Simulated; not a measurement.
# Y4MoVSi4C2, PBE +U: a self-consistent calculation at fixed positions

Program: an electronic-structure code (development build), plane waves with its own PAW datasets. The cell is a crystal's, with a point defect. It was generated, and needn't be a real material.

## Input

Lengths are in Å, energies in eV and positions fractional. Keys for the starting density, mixing and convergence are left out.

```yaml
crystal:
  lattice:
    - [6.91292, 0.028588, 0.210931]
    - [0.028588, 6.737511, -0.070404]
    - [0.127308, -0.042492, 4.300685]
  atoms:
    - { symbol: "Y", position: [0.144498, 0.657555, 0.585358] }
    - { symbol: "Y", position: [0.318796, 0.20096, 0.544549] }
    - { symbol: "Y", position: [0.849074, 0.310254, 0.445802] }
    - { symbol: "Y", position: [0.682465, 0.81668, 0.46087] }
    - { symbol: Mo, position: [0.96564, 0.031809, 0.972058] }
    - { symbol: V, position: [0.498098, 0.499555, 0.967524] }
    - { symbol: Si, position: [0.602494, 0.137216, 0.03222] }
    - { symbol: Si, position: [0.866975, 0.607882, 0.973387] }
    - { symbol: Si, position: [0.394068, 0.870783, 0.004083] }
    - { symbol: Si, position: [0.144791, 0.367443, 0.979095] }
    - { symbol: C, position: [0.966865, 0.009405, 0.507117] }
    - { symbol: C, position: [0.500543, 0.499912, 0.546535] }
kpoints:
  mp_grid: { grid: [3, 3, 4], shift: [0.0, 0.5, 0.0] }
magnetization:
  spin_polarized: false
scf:
  occupations: { method: fermi_dirac }
  lower_state_search: "off"
hamiltonian:
  pseudopotentials: { kind: paw }
  xc: pbe
  hubbard:
    projectors: all-electron-ortho-atomic
    sites: [{ species: V, l: d, u_eff: 5.64 }]
basis:
  ecutwfc: 420
```

## Result

- Free energy: -26305.6664 eV per cell, -2192.1389 eV per atom (its zero depends on the PAW datasets)
- Energy extrapolated to zero smearing: -26305.5932 eV per cell
- Valence electrons: 95
- k-points at the start of the run: 19
- Spin: not polarised

Electrons near each atom are the smooth valence density's integral over a sphere (radii in Å: Y 1.40, Mo 1.40, V 1.40, Si 1.40, C 1.06). The spheres may overlap, only waves up to 11 Å⁻¹ are summed, and the values aren't ionic charges.

| Atom | Electrons |
|---|---|
| Y 1 | 9.14 |
| Y 2 | 9.20 |
| Y 3 | 9.25 |
| Y 4 | 9.10 |
| Mo 5 | 12.83 |
| V 6 | 12.58 |
| Si 7 | 3.61 |
| Si 8 | 3.59 |
| Si 9 | 3.41 |
| Si 10 | 3.80 |
| C 11 | 3.84 |
| C 12 | 3.82 |

Eigenvalues of the Hubbard occupation matrices (for one spin):

- V 6 3d: 0.17 0.21 0.22 0.49 0.80

Long-wave Fourier components of the smooth valence density, as its integral over the cell times exp(-iG·r), in electrons:

| h k l | d, Å | Re | Im |
|---|---|---|---|
| 1 0 0 | 6.903 | 2.68 | 3.34 |
| 0 1 0 | 6.736 | -2.01 | -4.42 |
| 1 1 0 | 4.844 | 13.8 | 2.39 |
| 1 -1 0 | 4.799 | 18.1 | 7.02 |
| 0 0 1 | 4.294 | -4.80 | 6.75 |
| 1 0 1 | 3.749 | 4.83 | 0.77 |
| 0 1 -1 | 3.655 | 1.80 | 2.23 |
| 0 1 1 | 3.587 | -1.31 | -3.52 |
| 1 0 -1 | 3.552 | -9.86 | 0.20 |
| 2 0 0 | 3.452 | 11.1 | 5.05 |
| 0 2 0 | 3.368 | 6.43 | -3.98 |
| 1 -1 1 | 3.294 | 13.3 | 4.94 |
| 1 1 1 | 3.258 | 10.9 | 2.47 |
| 1 1 -1 | 3.171 | 19.6 | -4.37 |

This state isn't known to be the ground state.
